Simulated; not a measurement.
# DyC, a composed functional: a self-consistent calculation at fixed positions

Program: an electronic-structure code (development build), plane waves with its own PAW datasets. The cell is a known structure type with other elements put in, at an estimated volume. It was generated, and needn't be a real material.

## Input

Lengths are in Å, energies in eV and positions fractional. Keys for the starting density, mixing and convergence are left out.

```yaml
crystal:
  lattice:
    - [3.32749247, 0.0, 0.0]
    - [-1.66374573, 2.88169666, 0.0]
    - [0.0, 0.0, 3.24546654]
  atoms:
    - { symbol: Dy, position: [0.0, 0.0, 0.0] }
    - { symbol: C, position: [0.66667, 0.33333, 0.5] }
kpoints:
  mp_grid: { grid: [6, 6, 6], shift: [0.0, 0.0, 0.5] }
magnetization:
  spin_polarized: false
scf:
  occupations: { method: fermi_dirac, width: 0.0528 }
  lower_state_search: "off"
hamiltonian:
  pseudopotentials: { kind: paw }
  xc:
    exchange: { pbe: { weight: 1.0, kappa: 0.83, mu: 0.1343 } }
    correlation: lyp
basis:
  ecutwfc: 420
```

## Result

- Free energy: -10731.3582 eV per cell, -5365.6791 eV per atom (its zero depends on the PAW datasets)
- Energy extrapolated to zero smearing: -10731.2463 eV per cell
- Valence electrons: 24
- k-points at the start of the run: 21
- Spin: not polarised

Electrons near each atom are the smooth valence density's integral over a sphere (radii in Å: Dy 1.40, C 1.06). The spheres may overlap, only waves up to 11 Å⁻¹ are summed, and the values aren't ionic charges.

| Atom | Electrons |
|---|---|
| Dy 1 | 18.10 |
| C 2 | 3.55 |

Long-wave Fourier components of the smooth valence density, as its integral over the cell times exp(-iG·r), in electrons:

| h k l | d, Å | Re | Im |
|---|---|---|---|
| 0 0 1 | 3.245 | 10.7 | 0.00 |
| 1 0 0 | 2.882 | 11.2 | 2.05 |
| 1 -1 0 | 2.882 | 11.2 | -2.05 |
| 0 1 0 | 2.882 | 11.2 | -2.05 |
| 1 0 1 | 2.155 | 10.1 | -1.11 |
| 1 0 -1 | 2.155 | 10.1 | -1.11 |
| 1 -1 1 | 2.155 | 10.1 | 1.11 |
| 1 -1 -1 | 2.155 | 10.1 | 1.11 |
| 0 1 1 | 2.155 | 10.1 | 1.11 |
| 0 1 -1 | 2.155 | 10.1 | 1.11 |
| 2 -1 0 | 1.664 | 7.22 | 0.00 |
| 1 1 0 | 1.664 | 7.22 | 0.00 |
| 1 -2 0 | 1.664 | 7.22 | 0.00 |
| 0 0 2 | 1.623 | 6.79 | 0.00 |

This state isn't known to be the ground state.
